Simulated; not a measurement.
# Rh4Nd2, PBE: a self-consistent calculation at fixed positions

Program: an electronic-structure code (development build), plane waves with its own PAW datasets. The cell is a known structure type with other elements put in, at an estimated volume. It was generated, and needn't be a real material.

## Input

Lengths are in Å, energies in eV and positions fractional. Keys for the starting density, mixing and convergence are left out.

```yaml
crystal:
  lattice:
    - [0.0, 3.74464, 3.74464]
    - [3.74464, 0.0, 3.74464]
    - [3.74464, 3.74464, 0.0]
  atoms:
    - { symbol: Rh, position: [0.625, 0.625, 0.625] }
    - { symbol: Rh, position: [0.125, 0.625, 0.625] }
    - { symbol: Rh, position: [0.625, 0.625, 0.125] }
    - { symbol: Rh, position: [0.625, 0.125, 0.625] }
    - { symbol: Nd, position: [0.0, 0.0, 0.0] }
    - { symbol: Nd, position: [0.25, 0.25, 0.25] }
kpoints:
  mp_grid: { grid: [4, 4, 4], shift: [0.0, 0.0, 0.0] }
magnetization:
  spin_polarized: false
scf:
  occupations: { method: fermi_dirac }
  lower_state_search: "off"
hamiltonian:
  pseudopotentials: { kind: paw }
  xc: pbe
basis:
  ecutwfc: 420
```

## Result

- Free energy: -40274.7898 eV per cell, -6712.4650 eV per atom (its zero depends on the PAW datasets)
- Energy extrapolated to zero smearing: -40274.3134 eV per cell
- Valence electrons: 96
- k-points at the start of the run: 8
- Spin: not polarised

Electrons near each atom are the smooth valence density's integral over a sphere (radii in Å: Rh 1.40, Nd 1.40). The spheres may overlap, only waves up to 11 Å⁻¹ are summed, and the values aren't ionic charges.

| Atom | Electrons |
|---|---|
| Rh 1 | 16.44 |
| Rh 2 | 16.44 |
| Rh 3 | 16.44 |
| Rh 4 | 16.44 |
| Nd 5 | 11.70 |
| Nd 6 | 11.70 |

Long-wave Fourier components of the smooth valence density, as the integral over the cell of the density times exp(-iG·r), in electrons:

| h k l | d, Å | Re | Im |
|---|---|---|---|
| 0 0 1 | 4.324 | -9.67 | 9.67 |
| 0 1 0 | 4.324 | -9.67 | 9.67 |
| 1 0 0 | 4.324 | -9.67 | 9.67 |
| 1 1 1 | 4.324 | -9.67 | -9.67 |
| 0 1 -1 | 2.648 | 10.8 | 0.00 |
| 1 0 -1 | 2.648 | 10.8 | 0.00 |
| 1 1 2 | 2.648 | 10.8 | 0.00 |
| 1 2 1 | 2.648 | 10.8 | 0.00 |
| 1 -1 0 | 2.648 | 10.8 | 0.00 |
| 2 1 1 | 2.648 | 10.8 | 0.00 |
| 0 1 2 | 2.258 | 15.3 | 15.3 |
| 0 2 1 | 2.258 | 15.3 | 15.3 |
| 1 0 2 | 2.258 | 15.3 | 15.3 |
| 1 1 -1 | 2.258 | 15.3 | -15.3 |

This state isn't known to be the ground state. Spin polarisation was switched off, and a magnetic state may lie much lower.
